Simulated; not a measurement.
# Hf2Se4V2O2, a composed functional: a self-consistent calculation at fixed positions

Program: an electronic-structure code (development build), plane waves with its own PAW datasets. The cell is a known structure type with other elements put in, then strained and with its atoms displaced. It was generated, and needn't be a real material.

## Input

Lengths are in Å, energies in eV and positions fractional. Keys for the starting density, mixing and convergence are left out.

```yaml
crystal:
  lattice:
    - [-0.003486, 3.792383, -0.001827]
    - [5.720103, -1.901445, 0.027798]
    - [-0.011164, 0.003942, -8.240807]
  atoms:
    - { symbol: Hf, position: [0.245653, 0.451784, 0.808448] }
    - { symbol: Hf, position: [0.77552, 0.520161, 0.186632] }
    - { symbol: Se, position: [0.03021, 0.959514, 0.809039] }
    - { symbol: Se, position: [0.014528, 0.081382, 0.242387] }
    - { symbol: Se, position: [0.704273, 0.292419, 0.536786] }
    - { symbol: Se, position: [0.381502, 0.738776, 0.484017] }
    - { symbol: V, position: [0.468613, 0.002551, 0.008595] }
    - { symbol: V, position: [0.967233, 0.029839, 0.490765] }
    - { symbol: O, position: [0.66621, 0.379381, 0.949088] }
    - { symbol: O, position: [0.328079, 0.647593, 0.076014] }
kpoints:
  mp_grid: { grid: [5, 3, 3], shift: [0.0, 0.0, 0.5] }
magnetization:
  spin_polarized: false
scf:
  occupations: { method: cold, width: 0.046 }
  lower_state_search: "off"
hamiltonian:
  pseudopotentials: { kind: paw }
  xc: { exchange: r2scan, correlation: pbe }
basis:
  ecutwfc: 500
```

## Result

- Free energy: -60349.5741 eV per cell, -6034.9574 eV per atom (its zero depends on the PAW datasets)
- Energy extrapolated to zero smearing: -60349.5747 eV per cell
- Valence electrons: 154
- k-points at the start of the run: 23
- Spin: not polarised

Electrons near each atom are the smooth valence density's integral over a sphere (radii in Å: Hf 1.40, Se 1.40, V 1.40, O 0.95). The spheres may overlap, only waves up to 11 Å⁻¹ are summed, and the values aren't ionic charges.

| Atom | Electrons |
|---|---|
| Hf 1 | 23.61 |
| Hf 2 | 23.69 |
| Se 3 | 15.27 |
| Se 4 | 15.47 |
| Se 5 | 15.36 |
| Se 6 | 15.17 |
| V 7 | 12.14 |
| V 8 | 12.93 |
| O 9 | 5.77 |
| O 10 | 5.72 |

Long-wave Fourier components of the smooth valence density, as its integral over the cell times exp(-iG·r), in electrons:

| h k l | d, Å | Re | Im |
|---|---|---|---|
| 0 0 1 | 8.241 | 5.14 | -0.97 |
| 0 1 0 | 5.718 | -7.65 | -8.46 |
| 0 1 -1 | 4.711 | -18.2 | 1.75 |
| 0 1 1 | 4.685 | -6.20 | 0.35 |
| 0 0 2 | 4.120 | -0.39 | 2.35 |
| 1 -1 0 | 3.602 | 4.96 | 3.47 |
| 1 0 0 | 3.598 | 10.4 | -0.22 |
| 0 1 -2 | 3.353 | 16.1 | -4.44 |
| 0 1 2 | 3.333 | 17.6 | 14.7 |
| 1 -1 1 | 3.304 | -15.1 | -7.95 |
| 1 0 -1 | 3.298 | -32.1 | -4.08 |
| 1 -1 -1 | 3.297 | 21.0 | -14.8 |
| 1 0 1 | 3.296 | 24.1 | -9.67 |
| 0 2 0 | 2.859 | 39.7 | 2.27 |

This state isn't known to be the ground state.
